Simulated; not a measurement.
# Ga4Cl4Ca2, PBE: a self-consistent calculation at fixed positions

Program: an electronic-structure code (development build), plane waves with its own PAW datasets. The cell is a known structure type with other elements put in, then strained and with its atoms displaced. It was generated, and needn't be a real material.

## Input

Lengths are in Å, energies in eV and positions fractional. Keys for the starting density, mixing and convergence are left out.

```yaml
crystal:
  lattice:
    - [4.121928, 0.008788, 0.036118]
    - [-2.053353, 3.538601, 0.008832]
    - [0.154338, 0.132684, 17.299849]
  atoms:
    - { symbol: Ga, position: [0.326524, 0.714576, 0.17626] }
    - { symbol: Ga, position: [0.704807, 0.357429, 0.677053] }
    - { symbol: Ga, position: [0.398596, 0.69714, 0.314724] }
    - { symbol: Ga, position: [0.58669, 0.357147, 0.838017] }
    - { symbol: Cl, position: [0.279584, 0.607186, 0.607318] }
    - { symbol: Cl, position: [0.732393, 0.348513, 0.114902] }
    - { symbol: Cl, position: [0.422008, 0.708191, 0.896139] }
    - { symbol: Cl, position: [0.649951, 0.323431, 0.400896] }
    - { symbol: Ca, position: [0.961862, 0.009251, 0.993495] }
    - { symbol: Ca, position: [0.945671, 0.971614, 0.504627] }
kpoints:
  mp_grid: { grid: [5, 5, 1], shift: [0.0, 0.5, 0.0] }
magnetization:
  spin_polarized: false
scf:
  occupations: { method: fermi_dirac }
  lower_state_search: "off"
hamiltonian:
  pseudopotentials: { kind: paw }
  xc: pbe
basis:
  ecutwfc: 420
```

## Result

- Free energy: -23087.1773 eV per cell, -2308.7177 eV per atom (its zero depends on the PAW datasets)
- Energy extrapolated to zero smearing: -23087.0917 eV per cell
- Valence electrons: 100
- k-points at the start of the run: 13
- Spin: not polarised

Electrons near each atom are the smooth valence density's integral over a sphere (radii in Å: Ga 1.40, Cl 1.28, Ca 1.40). The spheres may overlap, only waves up to 11 Å⁻¹ are summed, and the values aren't ionic charges.

| Atom | Electrons |
|---|---|
| Ga 1 | 11.93 |
| Ga 2 | 11.80 |
| Ga 3 | 11.78 |
| Ga 4 | 12.08 |
| Cl 5 | 6.28 |
| Cl 6 | 6.27 |
| Cl 7 | 6.40 |
| Cl 8 | 6.21 |
| Ca 9 | 8.44 |
| Ca 10 | 8.36 |

Long-wave Fourier components of the smooth valence density, as its integral over the cell times exp(-iG·r), in electrons:

| h k l | d, Å | Re | Im |
|---|---|---|---|
| 0 0 1 | 17.296 | 1.39 | -0.25 |
| 0 0 2 | 8.648 | -4.97 | 0.24 |
| 0 0 3 | 5.765 | -1.90 | 6.75 |
| 0 0 4 | 4.324 | -16.2 | 3.83 |
| 1 0 0 | 3.569 | -19.1 | 5.25 |
| 1 -1 0 | 3.556 | -10.7 | 2.03 |
| 0 1 0 | 3.543 | -13.9 | 3.66 |
| 1 0 1 | 3.511 | -20.1 | -0.46 |
| 1 -1 1 | 3.489 | 21.7 | 6.84 |
| 0 1 1 | 3.481 | 23.2 | -5.19 |
| 1 0 -1 | 3.479 | 15.0 | -2.68 |
| 1 -1 -1 | 3.478 | -20.1 | -7.43 |
| 0 1 -1 | 3.460 | -20.7 | 5.48 |
| 0 0 5 | 3.459 | -4.81 | -2.02 |

This state isn't known to be the ground state.
